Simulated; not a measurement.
# H2O4In2, PBE: a self-consistent calculation at fixed positions

Program: an electronic-structure code (development build), plane waves with its own PAW datasets. The cell is strained, with displaced atoms. It was generated, and needn't be a real material.

## Input

Lengths are in Å, energies in eV and positions fractional. Keys for the starting density, mixing and convergence are left out.

```yaml
crystal:
  lattice:
    - [5.329187, -0.014974, 0.019042]
    - [-0.012981, 4.596992, -0.097699]
    - [0.011838, -0.07006, 3.314077]
  atoms:
    - { symbol: H, position: [0.517013, 0.211459, 0.000893] }
    - { symbol: H, position: [0.023305, 0.787329, 0.491315] }
    - { symbol: O, position: [0.636465, 0.018639, 0.989134] }
    - { symbol: O, position: [0.131984, 0.98741, 0.505596] }
    - { symbol: O, position: [0.359958, 0.477433, 0.01314] }
    - { symbol: O, position: [0.853893, 0.514487, 0.502694] }
    - { symbol: In, position: [0.000444, 0.266636, 0.010548] }
    - { symbol: In, position: [0.50163, 0.738321, 0.500316] }
kpoints:
  mp_grid: { grid: [4, 4, 5], shift: [0.0, 0.0, 0.0] }
magnetization:
  spin_polarized: false
scf:
  occupations: { method: fermi_dirac }
  lower_state_search: "off"
hamiltonian:
  pseudopotentials: { kind: paw }
  xc: pbe
basis:
  ecutwfc: 420
```

## Result

- Free energy: -13498.0834 eV per cell, -1687.2604 eV per atom (its zero depends on the PAW datasets)
- Energy extrapolated to zero smearing: -13498.0834 eV per cell
- Valence electrons: 52
- k-points at the start of the run: 42
- Spin: not polarised

Electrons near each atom are the smooth valence density's integral over a sphere (radii in Å: H 0.66, O 0.95, In 1.40). The spheres may overlap, only waves up to 11 Å⁻¹ are summed, and the values aren't ionic charges.

| Atom | Electrons |
|---|---|
| H 1 | 0.84 |
| H 2 | 0.84 |
| O 3 | 5.79 |
| O 4 | 5.79 |
| O 5 | 5.70 |
| O 6 | 5.70 |
| In 7 | 11.61 |
| In 8 | 11.58 |

Long-wave Fourier components of the smooth valence density, as the integral over the cell of the density times exp(-iG·r), in electrons:

| h k l | d, Å | Re | Im |
|---|---|---|---|
| 1 0 0 | 5.329 | -0.05 | 0.29 |
| 0 1 0 | 4.594 | -1.47 | -0.45 |
| 1 -1 0 | 3.489 | 0.08 | 14.2 |
| 1 1 0 | 3.470 | -0.13 | -14.3 |
| 0 0 1 | 3.312 | -0.05 | -0.37 |
| 1 0 1 | 2.822 | 1.68 | -0.65 |
| 1 0 -1 | 2.804 | 2.58 | 0.00 |
| 0 1 -1 | 2.742 | 0.29 | -17.3 |
| 2 0 0 | 2.664 | 11.6 | -0.53 |
| 0 1 1 | 2.634 | -0.66 | -15.2 |
| 1 -1 1 | 2.447 | -1.06 | 11.1 |
| 1 1 -1 | 2.429 | -1.44 | 12.1 |
| 1 1 1 | 2.364 | -1.76 | 11.3 |
| 1 -1 -1 | 2.359 | -2.13 | 11.4 |

This state isn't known to be the ground state.
